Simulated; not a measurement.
# PbTiO3, HSE06: a self-consistent calculation at fixed positions

Program: an electronic-structure code (development build), plane waves with its own PAW datasets. The cell is strained, with displaced atoms. It was generated, and needn't be a real material.

## Input

Lengths are in Å, energies in eV and positions fractional. Keys for the starting density, mixing and convergence are left out.

```yaml
crystal:
  lattice:
    - [4.072135, 0.012029, 0.025199]
    - [0.012029, 4.089163, 0.018588]
    - [0.025199, 0.018588, 4.100249]
  atoms:
    - { symbol: Pb, position: [0.997286, 0.989398, 0.003206], spin: 0.0 }
    - { symbol: Ti, position: [0.490565, 0.529896, 0.517676], spin: 1.0 }
    - { symbol: O, position: [0.992391, 0.503546, 0.494065], spin: 0.0 }
    - { symbol: O, position: [0.516334, 0.006003, 0.50419], spin: 0.0 }
    - { symbol: O, position: [0.493234, 0.50537, 0.994043], spin: 0.0 }
kpoints:
  mp_grid: { grid: [3, 3, 3], shift: [0, 0, 0] }
magnetization:
  spin_polarized: true
scf:
  occupations: { method: gaussian, width: 0.0109 }
hamiltonian:
  pseudopotentials: { kind: paw }
  xc: hse06
basis:
  ecutwfc: 420
```

## Result

The hybrid ran on the mesh above. Its free energy and density were then corrected to a 5×5×5 mesh, by adding the change that a PBE run showed between the two meshes.

- Free energy: -16114.2549 eV per cell, -3222.8510 eV per atom (its zero depends on the PAW datasets)
- Valence electrons: 44
- k-points at the start of the run: 14
- Spin: collinear, with every site's spin moment under 0.01 μB

Electrons near each atom are the smooth valence density's integral over a sphere (radii in Å: Pb 1.40, Ti 1.40, O 0.95). The spheres may overlap, only waves up to 11 Å⁻¹ are summed, and the values aren't ionic charges.

| Atom | Electrons |
|---|---|
| Pb 1 | 11.68 |
| Ti 2 | 11.30 |
| O 3 | 5.67 |
| O 4 | 5.67 |
| O 5 | 5.67 |

Long-wave Fourier components of the smooth valence density, as the integral over the cell of the density times exp(-iG·r), in electrons:

| h k l | d, Å | Re | Im |
|---|---|---|---|
| 0 0 1 | 4.100 | -4.28 | 0.93 |
| 0 1 0 | 4.089 | -4.20 | 2.35 |
| 1 0 0 | 4.072 | -4.28 | 0.21 |
| 0 1 1 | 2.908 | 9.31 | -1.40 |
| 1 0 1 | 2.907 | 9.60 | -1.71 |
| 1 1 0 | 2.894 | 9.53 | 0.24 |
| 0 1 -1 | 2.882 | 9.49 | 0.19 |
| 1 -1 0 | 2.877 | 9.31 | 1.65 |
| 1 0 -1 | 2.872 | 9.38 | 1.03 |
| 1 1 1 | 2.381 | 11.3 | 1.55 |
| 1 -1 1 | 2.358 | 11.0 | -0.68 |
| 1 -1 -1 | 2.352 | 11.4 | -2.07 |
| 1 1 -1 | 2.348 | 10.9 | 0.10 |
| 0 0 2 | 2.050 | 18.6 | -0.93 |

This state isn't known to be the ground state. A hybrid can settle in a wrong state on a partly filled d or f shell, so these values are doubtful.
